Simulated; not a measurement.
# SnKZn2F6, PBE: a self-consistent calculation at fixed positions

Program: an electronic-structure code (development build), plane waves with its own PAW datasets. The cell is a known structure type with other elements put in, at an estimated volume. It was generated, and needn't be a real material.

## Input

Lengths are in Å, energies in eV and positions fractional. Keys for the starting density, mixing and convergence are left out.

```yaml
crystal:
  lattice:
    - [0.0, 5.729387, 0.0]
    - [5.729387, 0.0, 0.0]
    - [2.864693, 2.864693, -4.060195]
  atoms:
    - { symbol: Sn, position: [0.0, 0.0, 0.0] }
    - { symbol: K, position: [0.5, 0.5, 0.0] }
    - { symbol: Zn, position: [0.75, 0.25, 0.5] }
    - { symbol: Zn, position: [0.25, 0.75, 0.5] }
    - { symbol: F, position: [0.261, 0.807, 0.0] }
    - { symbol: F, position: [0.807, 0.739, 0.0] }
    - { symbol: F, position: [0.739, 0.193, 0.0] }
    - { symbol: F, position: [0.193, 0.261, 0.0] }
    - { symbol: F, position: [0.214, 0.214, 0.572] }
    - { symbol: F, position: [0.786, 0.786, 0.428] }
kpoints:
  mp_grid: { grid: [4, 4, 5], shift: [0.0, 0.0, 0.0] }
magnetization:
  spin_polarized: false
scf:
  occupations: { method: tetrahedron }
  lower_state_search: "off"
hamiltonian:
  pseudopotentials: { kind: paw }
  xc: pbe
basis:
  ecutwfc: 420
```

## Result

- Free energy: -19047.1897 eV per cell, -1904.7190 eV per atom (its zero depends on the PAW datasets)
- Valence electrons: 89
- k-points at the start of the run: 42
- Spin: not polarised

Electrons near each atom are the smooth valence density's integral over a sphere (radii in Å: Sn 1.40, K 1.40, Zn 1.40, F 0.96). The spheres may overlap, only waves up to 11 Å⁻¹ are summed, and the values aren't ionic charges.

| Atom | Electrons |
|---|---|
| Sn 1 | 14.86 |
| K 2 | 8.25 |
| Zn 3 | 10.81 |
| Zn 4 | 10.81 |
| F 5 | 6.82 |
| F 6 | 6.82 |
| F 7 | 6.82 |
| F 8 | 6.82 |
| F 9 | 6.89 |
| F 10 | 6.89 |

Long-wave Fourier components of the smooth valence density, as its integral over the cell times exp(-iG·r), in electrons:

| h k l | d, Å | Re | Im |
|---|---|---|---|
| 0 1 0 | 4.681 | 10.1 | 0.00 |
| 0 1 1 | 4.681 | 10.2 | 0.00 |
| 1 0 0 | 4.681 | 10.2 | 0.00 |
| 1 0 1 | 4.681 | 10.2 | 0.00 |
| 0 0 1 | 4.060 | 10.6 | 0.00 |
| 1 1 1 | 4.051 | 8.68 | 0.00 |
| 1 -1 0 | 4.051 | 8.67 | 0.00 |
| 1 1 0 | 2.868 | 19.0 | 0.00 |
| 1 1 2 | 2.868 | 19.0 | 0.00 |
| 1 -1 1 | 2.868 | 19.0 | 0.00 |
| 1 -1 -1 | 2.868 | 19.0 | 0.00 |
| 0 2 1 | 2.865 | 21.1 | 0.00 |
| 2 0 1 | 2.865 | 21.1 | 0.00 |
| 0 1 2 | 2.447 | -0.70 | 0.00 |

This state isn't known to be the ground state.
